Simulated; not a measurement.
# OH, a composed functional: a self-consistent calculation at fixed positions

Program: an electronic-structure code (development build), plane waves with its own PAW datasets. The system is an isolated atom, molecule or cluster in a periodic box.

## Input

Lengths are in Å, energies in eV and positions fractional. Keys for the starting density, mixing and convergence are left out.

```yaml
crystal:
  lattice:
    - [11.192024, 0.0, 0.0]
    - [0.0, 11.649101, 0.0]
    - [0.0, 0.0, 11.510197]
  atoms:
    - { symbol: O, position: [0.47544526, 0.471897112, 0.523895426], spin: 1.0 }
    - { symbol: H, position: [0.52455474, 0.528102888, 0.476104574] }
kpoints:
  mp_grid: { grid: [1, 1, 1], shift: [0.0, 0.0, 0.0] }
magnetization:
  spin_polarized: true
scf:
  occupations: { method: gaussian, width: 0.0206 }
hamiltonian:
  pseudopotentials: { kind: paw }
  xc: { exchange: r2scan, correlation: pbesol }
basis:
  ecutwfc: 500
```

## Result

- Free energy: -582.8324 eV per cell, -291.4162 eV per atom (its zero depends on the PAW datasets)
- Energy extrapolated to zero smearing: -582.8324 eV per cell
- Valence electrons: 7
- k-points at the start of the run: 1
- Spin: collinear
- Total spin moment of the cell: about 1.0 μB

Electrons near each atom are the smooth valence density's integral over a sphere (radii in Å: O 0.95, H 0.66). The spheres may overlap, only waves up to 11 Å⁻¹ are summed, and the values aren't ionic charges. The spin moments are the program's own, from other spheres that don't overlap.

| Atom | Electrons | Spin moment, μB |
|---|---|---|
| O 1 | 5.48 | 0.36 |
| H 2 | 0.94 | -0.01 |

Long-wave Fourier components of the smooth valence density, as its integral over the cell times exp(-iG·r), in electrons:

| h k l | d, Å | Re | Im |
|---|---|---|---|
| 0 1 0 | 11.649 | -6.70 | -0.97 |
| 0 0 1 | 11.510 | -6.75 | 0.83 |
| 1 0 0 | 11.192 | -6.73 | -0.85 |
| 0 1 1 | 8.188 | 6.62 | 0.14 |
| 0 1 -1 | 8.188 | 6.31 | 1.73 |
| 1 1 0 | 8.071 | 6.29 | 1.75 |
| 1 -1 0 | 8.071 | 6.61 | -0.12 |
| 1 0 1 | 8.024 | 6.66 | 0.02 |
| 1 0 -1 | 8.024 | 6.32 | 1.61 |
| 1 1 1 | 6.608 | -6.39 | -0.95 |
| 1 1 -1 | 6.608 | -5.75 | -2.42 |
| 1 -1 1 | 6.608 | -6.39 | 0.90 |
| 1 -1 -1 | 6.608 | -6.36 | -0.66 |
| 0 2 0 | 5.825 | 5.90 | 1.76 |

This state isn't known to be the ground state.
